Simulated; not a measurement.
# Pt6, LDA with spin-orbit coupling: a self-consistent calculation at fixed positions

Program: an electronic-structure code (development build), plane waves with its own PAW datasets. The cell is a known structure type with other elements put in, then strained and with its atoms displaced. It was generated, and needn't be a real material.

## Input

Lengths are in Å, energies in eV and positions fractional. Keys for the starting density, mixing and convergence are left out.

```yaml
crystal:
  lattice:
    - [-0.002174, 3.48769, 3.51803]
    - [3.579556, 0.044082, 3.471774]
    - [3.628863, 3.490741, -0.005224]
  atoms:
    - { symbol: Pt, position: [0.022155, 0.990923, 0.999935] }
    - { symbol: Pt, position: [0.250278, 0.252948, 0.208417] }
    - { symbol: Pt, position: [0.657074, 0.610604, 0.573059] }
    - { symbol: Pt, position: [0.154603, 0.631567, 0.585233] }
    - { symbol: Pt, position: [0.585096, 0.643056, 0.123944] }
    - { symbol: Pt, position: [0.649139, 0.11428, 0.603552] }
kpoints:
  mp_grid: { grid: [5, 5, 5], shift: [0.5, 0.5, 0.0] }
magnetization:
  noncollinear: true
  spin_orbit: true
scf:
  occupations: { method: cold, width: 0.0437 }
hamiltonian:
  pseudopotentials: { kind: paw_fr }
  xc: lda
basis:
  ecutwfc: 420
```

## Result

- Free energy: -73665.3408 eV per cell, -12277.5568 eV per atom (its zero depends on the PAW datasets)
- Energy extrapolated to zero smearing: -73665.3406 eV per cell
- Valence electrons: 108
- k-points at the start of the run: 63
- Spin: spinor wavefunctions, with every site's spin moment under 0.01 μB

Electrons near each atom are the smooth valence density's integral over a sphere (radii in Å: Pt 1.40). The spheres may overlap, only waves up to 11 Å⁻¹ are summed, and the values aren't ionic charges.

| Atom | Electrons |
|---|---|
| Pt 1 | 16.92 |
| Pt 2 | 16.91 |
| Pt 3 | 17.62 |
| Pt 4 | 17.74 |
| Pt 5 | 17.77 |
| Pt 6 | 17.63 |

Long-wave Fourier components of the smooth valence density, as its integral over the cell times exp(-iG·r), in electrons:

| h k l | d, Å | Re | Im |
|---|---|---|---|
| 0 0 1 | 4.087 | -7.81 | -1.51 |
| 1 0 0 | 4.084 | -6.04 | 2.44 |
| 1 1 1 | 4.081 | -8.89 | -7.15 |
| 0 1 0 | 4.013 | -4.42 | 7.39 |
| 0 1 1 | 3.605 | 6.83 | -1.28 |
| 1 1 0 | 3.497 | 4.08 | -0.92 |
| 1 0 1 | 3.467 | -2.25 | -5.17 |
| 1 0 -1 | 2.529 | 17.1 | -9.04 |
| 1 1 2 | 2.516 | 17.6 | 1.66 |
| 1 2 1 | 2.492 | 17.9 | -1.89 |
| 1 -1 0 | 2.482 | 16.7 | 2.24 |
| 2 1 1 | 2.477 | 16.4 | 3.94 |
| 0 1 -1 | 2.447 | 16.4 | -4.80 |
| 0 1 2 | 2.174 | 8.88 | 19.0 |

This state isn't known to be the ground state.
